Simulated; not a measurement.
# Be8P4, r2SCAN: a self-consistent calculation at fixed positions

Program: an electronic-structure code (development build), plane waves with its own PAW datasets. The cell is a known structure type with other elements put in, at an estimated volume. It was generated, and needn't be a real material.

## Input

Lengths are in Å, energies in eV and positions fractional. Keys for the starting density, mixing and convergence are left out.

```yaml
crystal:
  lattice:
    - [4.377124, 0.0, 0.0]
    - [0.0, 7.726639, 0.0]
    - [0.0, 0.0, 5.647539]
  atoms:
    - { symbol: Be, position: [0.25, 0.709, 0.99] }
    - { symbol: Be, position: [0.25, 0.791, 0.49] }
    - { symbol: Be, position: [0.75, 0.291, 0.01] }
    - { symbol: Be, position: [0.75, 0.209, 0.51] }
    - { symbol: Be, position: [0.25, 0.42, 0.671] }
    - { symbol: Be, position: [0.25, 0.08, 0.171] }
    - { symbol: Be, position: [0.75, 0.58, 0.329] }
    - { symbol: Be, position: [0.75, 0.92, 0.829] }
    - { symbol: P, position: [0.25, 0.418, 0.226] }
    - { symbol: P, position: [0.25, 0.082, 0.726] }
    - { symbol: P, position: [0.75, 0.582, 0.774] }
    - { symbol: P, position: [0.75, 0.918, 0.274] }
kpoints:
  mp_grid: { grid: [4, 3, 3], shift: [0.5, 0.0, 0.0] }
magnetization:
  spin_polarized: false
scf:
  occupations: { method: gaussian, width: 0.0307 }
  lower_state_search: "off"
hamiltonian:
  pseudopotentials: { kind: paw }
  xc: r2scan
basis:
  ecutwfc: 500
```

## Result

- Free energy: -3773.2114 eV per cell, -314.4343 eV per atom (its zero depends on the PAW datasets)
- Energy extrapolated to zero smearing: -3773.2093 eV per cell
- Valence electrons: 36
- k-points at the start of the run: 8
- Spin: not polarised

Electrons near each atom are the smooth valence density's integral over a sphere (radii in Å: Be 1.31, P 1.39). The spheres may overlap, only waves up to 11 Å⁻¹ are summed, and the values aren't ionic charges.

| Atom | Electrons |
|---|---|
| Be 1 | 1.23 |
| Be 2 | 1.23 |
| Be 3 | 1.23 |
| Be 4 | 1.23 |
| Be 5 | 1.37 |
| Be 6 | 1.37 |
| Be 7 | 1.37 |
| Be 8 | 1.37 |
| P 9 | 4.29 |
| P 10 | 4.29 |
| P 11 | 4.29 |
| P 12 | 4.29 |

Long-wave Fourier components of the smooth valence density, as its integral over the cell times exp(-iG·r), in electrons:

| h k l | d, Å | Re | Im |
|---|---|---|---|
| 0 1 1 | 4.559 | -0.93 | 0.00 |
| 0 1 -1 | 4.559 | -0.93 | 0.00 |
| 0 2 0 | 3.863 | 4.64 | 0.00 |
| 1 1 0 | 3.808 | -3.78 | 0.00 |
| 1 -1 0 | 3.808 | 3.78 | 0.00 |
| 0 2 1 | 3.189 | 5.28 | 0.00 |
| 0 2 -1 | 3.189 | -5.28 | 0.00 |
| 1 1 1 | 3.158 | 5.15 | 0.00 |
| 1 1 -1 | 3.158 | -5.15 | 0.00 |
| 1 -1 1 | 3.158 | 5.15 | 0.00 |
| 1 -1 -1 | 3.158 | -5.15 | 0.00 |
| 0 0 2 | 2.824 | -5.19 | 0.00 |
| 0 1 2 | 2.652 | -1.35 | 0.00 |
| 0 1 -2 | 2.652 | 1.35 | 0.00 |

This state isn't known to be the ground state.
